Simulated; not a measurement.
# Tl2Se4Ga2, a composed functional: a self-consistent calculation at fixed positions

Program: an electronic-structure code (development build), plane waves with its own PAW datasets. The cell is a known structure type with other elements put in, at an estimated volume. It was generated, and needn't be a real material.

## Input

Lengths are in Å, energies in eV and positions fractional. Keys for the starting density, mixing and convergence are left out.

```yaml
crystal:
  lattice:
    - [0.0, 6.261168, 0.0]
    - [6.261168, 0.0, 0.0]
    - [3.130584, 3.130584, -5.944525]
  atoms:
    - { symbol: Tl, position: [0.0, 0.0, 0.0] }
    - { symbol: Tl, position: [0.75, 0.25, 0.5] }
    - { symbol: Se, position: [0.375, 0.385, 0.75] }
    - { symbol: Se, position: [0.615, 0.125, 0.25] }
    - { symbol: Se, position: [0.875, 0.865, 0.75] }
    - { symbol: Se, position: [0.135, 0.625, 0.25] }
    - { symbol: Ga, position: [0.5, 0.5, 0.0] }
    - { symbol: Ga, position: [0.25, 0.75, 0.5] }
kpoints:
  mp_grid: { grid: [3, 3, 3], shift: [0.0, 0.0, 0.0] }
magnetization:
  spin_polarized: false
scf:
  occupations: { method: gaussian, width: 0.2473 }
  lower_state_search: "off"
hamiltonian:
  pseudopotentials: { kind: paw }
  xc: { exchange: { rpw86: 0.13, rpbe: 0.87 }, correlation: lda }
basis:
  ecutwfc: 420
```

## Result

- Free energy: -52849.7777 eV per cell, -6606.2222 eV per atom (its zero depends on the PAW datasets)
- Energy extrapolated to zero smearing: -52849.7111 eV per cell
- Valence electrons: 116
- k-points at the start of the run: 6
- Spin: not polarised

Electrons near each atom are the smooth valence density's integral over a sphere (radii in Å: Tl 1.40, Se 1.40, Ga 1.40). The spheres may overlap, only waves up to 11 Å⁻¹ are summed, and the values aren't ionic charges.

| Atom | Electrons |
|---|---|
| Tl 1 | 11.39 |
| Tl 2 | 11.39 |
| Se 3 | 15.08 |
| Se 4 | 15.08 |
| Se 5 | 15.08 |
| Se 6 | 15.08 |
| Ga 7 | 11.83 |
| Ga 8 | 11.83 |

Long-wave Fourier components of the smooth valence density, as its integral over the cell times exp(-iG·r), in electrons:

| h k l | d, Å | Re | Im |
|---|---|---|---|
| 0 1 0 | 5.540 | -2.12 | 2.12 |
| 0 1 1 | 5.540 | -2.12 | -2.12 |
| 1 0 0 | 5.540 | -2.12 | -2.12 |
| 1 0 1 | 5.540 | -2.12 | 2.12 |
| 1 1 0 | 3.551 | 35.9 | 48.2 |
| 1 1 2 | 3.551 | 35.9 | -48.2 |
| 1 -1 1 | 3.551 | 35.9 | 48.2 |
| 1 -1 -1 | 3.551 | 35.9 | -48.2 |
| 0 1 2 | 3.349 | -0.77 | 0.77 |
| 0 1 -1 | 3.349 | -0.77 | -0.77 |
| 1 0 2 | 3.349 | -0.77 | -0.77 |
| 1 0 -1 | 3.349 | -0.77 | 0.77 |
| 0 2 1 | 3.131 | -11.6 | 0.00 |
| 2 0 1 | 3.131 | -11.6 | 0.00 |

This state isn't known to be the ground state.
